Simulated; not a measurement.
# Rh2EuB2, PBE +U: a self-consistent calculation at fixed positions

Program: an electronic-structure code (development build), plane waves with its own PAW datasets. The cell is a known structure type with other elements put in, then strained and with its atoms displaced. It was generated, and needn't be a real material.

## Input

Lengths are in Å, energies in eV and positions fractional. Keys for the starting density, mixing and convergence are left out.

```yaml
crystal:
  lattice:
    - [0.078138, 3.799524, 0.022211]
    - [3.831111, 0.078138, 0.002709]
    - [1.950732, 1.906918, -5.444709]
  atoms:
    - { symbol: Rh, position: [0.81111, 0.266796, 0.455646] }
    - { symbol: Rh, position: [0.238483, 0.742833, 0.526499] }
    - { symbol: Eu, position: [0.988329, 0.990954, 0.021757] }
    - { symbol: B, position: [0.326657, 0.306277, 0.365911] }
    - { symbol: B, position: [0.698253, 0.638004, 0.638176] }
kpoints:
  mp_grid: { grid: [5, 5, 4], shift: [0.0, 0.5, 0.5] }
magnetization:
  spin_polarized: true
scf:
  occupations: { method: cold, width: 0.0161 }
hamiltonian:
  pseudopotentials: { kind: paw }
  xc: pbe
  hubbard:
    projectors: all-electron-ortho-atomic
    sites:
      - { species: Eu, l: f, u: 3.93, j: 0.53 }
      - { species: Rh, l: d, u: 1.37, j: 0.89 }
basis:
  ecutwfc: 420
```

## Result

- Free energy: -21884.7489 eV per cell, -4376.9498 eV per atom (its zero depends on the PAW datasets)
- Energy extrapolated to zero smearing: -21884.7489 eV per cell
- Valence electrons: 57
- k-points at the start of the run: 50
- Spin: collinear
- Total spin moment of the cell: about 7.1 μB

Electrons near each atom are the smooth valence density's integral over a sphere (radii in Å: Rh 1.40, Eu 1.40, B 1.15). The spheres may overlap, only waves up to 11 Å⁻¹ are summed, and the values aren't ionic charges. The spin moments are the program's own, from other spheres that don't overlap.

| Atom | Electrons | Spin moment, μB |
|---|---|---|
| Rh 1 | 17.00 | -0.01 |
| Rh 2 | 16.93 | 0.00 |
| Eu 3 | 14.84 | 6.87 |
| B 4 | 3.36 | 0.00 |
| B 5 | 3.15 | -0.01 |

Long-wave Fourier components of the smooth valence density, as its integral over the cell times exp(-iG·r), in electrons:

| h k l | d, Å | Re | Im |
|---|---|---|---|
| 0 0 1 | 5.457 | -17.9 | -3.46 |
| 0 1 0 | 3.614 | 7.60 | 0.39 |
| 0 1 1 | 3.612 | 6.47 | -1.18 |
| 1 0 0 | 3.599 | 15.4 | 0.06 |
| 1 0 1 | 3.573 | 9.56 | -0.56 |
| 1 1 1 | 2.753 | -8.18 | 2.76 |
| 0 0 2 | 2.728 | 25.6 | -0.38 |
| 1 -1 0 | 2.643 | -7.87 | 1.95 |
| 1 0 -1 | 2.642 | 2.42 | 3.44 |
| 0 1 -1 | 2.639 | 16.1 | 1.57 |
| 0 1 2 | 2.636 | 17.2 | -1.02 |
| 1 0 2 | 2.612 | 6.41 | -1.74 |
| 1 1 0 | 2.467 | 23.4 | -2.22 |
| 1 1 2 | 2.449 | 24.0 | -2.54 |

This state isn't known to be the ground state.
